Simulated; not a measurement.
# Se8Cu4Ce4, PBE: a self-consistent calculation at fixed positions

Program: an electronic-structure code (development build), plane waves with its own PAW datasets. The cell is strained, with displaced atoms. It was generated, and needn't be a real material.

## Input

Lengths are in Å, energies in eV and positions fractional. Keys for the starting density, mixing and convergence are left out.

```yaml
crystal:
  lattice:
    - [6.751884, -0.011098, 0.021227]
    - [-0.012358, 7.429238, -0.014883]
    - [-0.898013, -0.012529, 7.104481]
  atoms:
    - { symbol: Se, position: [0.571732, 0.288627, 0.017433] }
    - { symbol: Se, position: [0.407129, 0.769364, 0.476631] }
    - { symbol: Se, position: [0.40035, 0.73049, 0.02581] }
    - { symbol: Se, position: [0.589506, 0.289054, 0.484311] }
    - { symbol: Se, position: [0.117927, 0.431741, 0.28845] }
    - { symbol: Se, position: [0.91362, 0.912837, 0.205614] }
    - { symbol: Se, position: [0.905191, 0.606418, 0.740139] }
    - { symbol: Se, position: [0.111977, 0.129121, 0.774918] }
    - { symbol: Cu, position: [0.05212, 0.677662, 0.041128] }
    - { symbol: Cu, position: [0.9331, 0.169559, 0.4354] }
    - { symbol: Cu, position: [0.904328, 0.358039, 0.944927] }
    - { symbol: Cu, position: [0.046916, 0.821253, 0.510363] }
    - { symbol: Ce, position: [0.29061, 0.042019, 0.18098] }
    - { symbol: Ce, position: [0.733917, 0.561315, 0.293274] }
    - { symbol: Ce, position: [0.661743, 0.969242, 0.820109] }
    - { symbol: Ce, position: [0.278127, 0.434287, 0.720407] }
kpoints:
  mp_grid: { grid: [3, 3, 3], shift: [0.0, 0.5, 0.5] }
magnetization:
  spin_polarized: false
scf:
  occupations: { method: fermi_dirac }
  lower_state_search: "off"
hamiltonian:
  pseudopotentials: { kind: paw }
  xc: pbe
basis:
  ecutwfc: 420
```

## Result

- Free energy: -96572.4119 eV per cell, -6035.7757 eV per atom (its zero depends on the PAW datasets)
- Energy extrapolated to zero smearing: -96571.8432 eV per cell
- Valence electrons: 252
- k-points at the start of the run: 14
- Spin: not polarised

Electrons near each atom are the smooth valence density's integral over a sphere (radii in Å: Se 1.40, Cu 1.40, Ce 1.40). The spheres may overlap, only waves up to 11 Å⁻¹ are summed, and the values aren't ionic charges.

| Atom | Electrons |
|---|---|
| Se 1 | 15.21 |
| Se 2 | 15.09 |
| Se 3 | 15.23 |
| Se 4 | 15.13 |
| Se 5 | 15.11 |
| Se 6 | 15.32 |
| Se 7 | 15.23 |
| Se 8 | 15.16 |
| Cu 9 | 18.81 |
| Cu 10 | 18.43 |
| Cu 11 | 18.58 |
| Cu 12 | 18.48 |
| Ce 13 | 9.38 |
| Ce 14 | 9.43 |
| Ce 15 | 9.28 |
| Ce 16 | 9.42 |

Long-wave Fourier components of the smooth valence density, as its integral over the cell times exp(-iG·r), in electrons:

| h k l | d, Å | Re | Im |
|---|---|---|---|
| 0 1 0 | 7.429 | -11.2 | 2.36 |
| 0 0 1 | 7.107 | 5.51 | -11.1 |
| 1 0 0 | 6.701 | 51.8 | -0.67 |
| 1 0 -1 | 5.204 | -1.22 | 2.31 |
| 0 1 -1 | 5.146 | -25.5 | 5.84 |
| 0 1 1 | 5.125 | -8.44 | -2.88 |
| 1 -1 0 | 4.985 | -23.7 | -11.1 |
| 1 1 0 | 4.967 | 22.6 | 2.49 |
| 1 0 1 | 4.603 | -3.88 | 1.28 |
| 1 -1 -1 | 4.262 | -23.6 | -5.89 |
| 1 1 -1 | 4.262 | -28.5 | 16.2 |
| 1 -1 1 | 3.922 | -18.5 | -6.05 |
| 1 1 1 | 3.904 | -13.2 | -14.1 |
| 0 2 0 | 3.715 | -41.5 | 9.07 |

This state isn't known to be the ground state.
